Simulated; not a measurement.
# Li4H4Rh, PBE: a self-consistent calculation at fixed positions

Program: an electronic-structure code (development build), plane waves with its own PAW datasets. The cell is a slab in vacuum. It was generated, and needn't be a real material.

## Input

Lengths are in Å, energies in eV and positions fractional. Keys for the starting density, mixing and convergence are left out.

```yaml
crystal:
  lattice:
    - [5.091744, 0.0, 0.0]
    - [-0.909997, 4.781372, 0.0]
    - [0.0, 0.0, 12.356256]
  atoms:
    - { symbol: Li, position: [0.379995, 0.326616, 0.205917] }
    - { symbol: Li, position: [0.641332, 0.88601, 0.243924] }
    - { symbol: Li, position: [0.864621, 0.299868, 0.077569] }
    - { symbol: Li, position: [0.621574, 0.755737, 0.02523] }
    - { symbol: H, position: [0.991498, 0.105667, 0.219973] }
    - { symbol: H, position: [0.824124, 0.571683, 0.165952] }
    - { symbol: H, position: [0.294609, 0.596122, 0.057313] }
    - { symbol: H, position: [0.472856, 0.100357, 0.11758] }
    - { symbol: Rh, position: [0.1453, 0.835073, 0.140367] }
kpoints:
  mp_grid: { grid: [4, 4, 1], shift: [0.0, 0.0, 0.0] }
magnetization:
  spin_polarized: false
scf:
  occupations: { method: fermi_dirac }
  lower_state_search: "off"
hamiltonian:
  pseudopotentials: { kind: paw }
  xc: pbe
basis:
  ecutwfc: 420
```

## Result

- Free energy: -7285.6561 eV per cell, -809.5173 eV per atom (its zero depends on the PAW datasets)
- Energy extrapolated to zero smearing: -7285.6029 eV per cell
- Valence electrons: 33
- k-points at the start of the run: 10
- Spin: not polarised

Electrons near each atom are the smooth valence density's integral over a sphere (radii in Å: Li 1.40, H 0.66, Rh 1.40). The spheres may overlap, only waves up to 11 Å⁻¹ are summed, and the values aren't ionic charges.

| Atom | Electrons |
|---|---|
| Li 1 | 2.75 |
| Li 2 | 2.59 |
| Li 3 | 2.66 |
| Li 4 | 2.58 |
| H 5 | 0.63 |
| H 6 | 0.63 |
| H 7 | 0.65 |
| H 8 | 0.64 |
| Rh 9 | 16.14 |

Long-wave Fourier components of the smooth valence density, as its integral over the cell times exp(-iG·r), in electrons:

| h k l | d, Å | Re | Im |
|---|---|---|---|
| 0 0 1 | 12.356 | 19.1 | -23.1 |
| 0 0 2 | 6.178 | -4.35 | -22.2 |
| 1 0 0 | 5.002 | 5.84 | -8.19 |
| 0 1 0 | 4.781 | 7.15 | 11.6 |
| 1 0 1 | 4.636 | -2.79 | -9.55 |
| 1 0 -1 | 4.636 | 11.0 | -0.30 |
| 0 1 1 | 4.459 | 11.0 | 1.53 |
| 0 1 -1 | 4.459 | -4.36 | 13.5 |
| 0 0 3 | 4.119 | -12.9 | -6.63 |
| 1 0 2 | 3.888 | -9.44 | -4.23 |
| 1 0 -2 | 3.888 | 7.88 | 9.61 |
| 1 -1 0 | 3.833 | -3.46 | -8.21 |
| 0 1 2 | 3.781 | 5.85 | -5.66 |
| 0 1 -2 | 3.781 | -11.7 | 4.81 |

This state isn't known to be the ground state.
